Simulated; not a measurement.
# Cs2BiMoBr3, r2SCAN +U with spin-orbit coupling: a self-consistent calculation at fixed positions

Program: an electronic-structure code (development build), plane waves with its own PAW datasets. The cell is a crystal's, with a point defect. It was generated, and needn't be a real material.

## Input

Lengths are in Å, energies in eV and positions fractional. Keys for the starting density, mixing and convergence are left out.

```yaml
crystal:
  lattice:
    - [-0.0398, 5.216875, -0.037138]
    - [5.370977, -0.0398, -0.08847]
    - [2.807545, 2.648127, -8.389865]
  atoms:
    - { symbol: Cs, position: [0.362664, 0.31433, 0.310825] }
    - { symbol: Cs, position: [0.661336, 0.650071, 0.715931] }
    - { symbol: Bi, position: [0.983665, 0.022735, 0.018159] }
    - { symbol: Mo, position: [0.141333, 0.143241, 0.726403], spin: 2, spin_axis: [0.30401, 0.28675, -0.90849] }
    - { symbol: Br, position: [0.824752, 0.887096, 0.308125] }
    - { symbol: Br, position: [0.520474, 0.002661, 0.985774] }
    - { symbol: Br, position: [0.012497, 0.504504, 0.996144] }
kpoints:
  mp_grid: { grid: [4, 4, 2], shift: [0.0, 0.5, 0.5] }
magnetization:
  noncollinear: true
  spin_orbit: true
scf:
  occupations: { method: fermi_dirac }
hamiltonian:
  pseudopotentials: { kind: paw_fr }
  xc: r2scan
  hubbard:
    projectors: all-electron-ortho-atomic
    sites: [{ species: Mo, l: d, u_eff: 3.03 }]
total_charge: -1
basis:
  ecutwfc: 500
```

## Result

- Free energy: -37041.1524 eV per cell, -5291.5932 eV per atom (its zero depends on the PAW datasets)
- Energy extrapolated to zero smearing: -37041.1106 eV per cell
- Valence electrons: 69
- k-points at the start of the run: 32
- Spin: spinor wavefunctions
- Total spin moment of the cell: about (1.4, 1.4, -4.3) μB

Electrons near each atom are the smooth valence density's integral over a sphere (radii in Å: Cs 1.40, Bi 1.40, Mo 1.40, Br 1.40). The spheres may overlap, only waves up to 11 Å⁻¹ are summed, and the values aren't ionic charges. The spin moments are the program's own, under a smooth weight round each atom that overlaps its neighbours', so an atom can show some of a neighbour's spin and they needn't add up to the total.

| Atom | Electrons | Spin moment (x, y, z), μB |
|---|---|---|
| Cs 1 | 6.73 | 0.01, 0.01, -0.02 |
| Cs 2 | 6.75 | 0.01, 0.01, -0.03 |
| Bi 3 | 13.52 | -0.01, -0.01, 0.04 |
| Mo 4 | 12.63 | 0.88, 0.83, -2.64 |
| Br 5 | 6.35 | -0.01, -0.01, 0.03 |
| Br 6 | 6.35 | 0.01, 0.01, -0.02 |
| Br 7 | 6.34 | 0.00, 0.00, 0.00 |

Eigenvalues of the Hubbard occupation matrices (spin and orbital together):

- Mo 4 4d: 0.01 0.02 0.06 0.08 0.23 0.94 0.97 0.97 0.99 0.99

Long-wave Fourier components of the smooth valence density, as its integral over the cell times exp(-iG·r), in electrons:

| h k l | d, Å | Re | Im |
|---|---|---|---|
| 0 0 1 | 8.323 | 17.4 | 6.54 |
| 0 1 1 | 5.160 | 12.7 | 0.51 |
| 0 1 0 | 5.060 | 16.7 | -7.63 |
| 1 0 1 | 4.998 | 15.8 | 5.27 |
| 1 0 0 | 4.957 | 14.1 | -2.10 |
| 0 0 2 | 4.162 | -1.80 | -0.11 |
| 0 1 2 | 3.925 | 5.17 | 2.18 |
| 1 0 2 | 3.829 | 6.03 | 0.29 |
| 0 1 -1 | 3.795 | 6.22 | -1.61 |
| 1 0 -1 | 3.773 | 5.60 | -1.83 |
| 1 -1 0 | 3.770 | 23.1 | 3.09 |
| 1 1 1 | 3.712 | 23.4 | -2.49 |
| 1 -1 -1 | 3.451 | -3.66 | -1.87 |
| 1 1 2 | 3.434 | -2.11 | 3.48 |

This state isn't known to be the ground state.
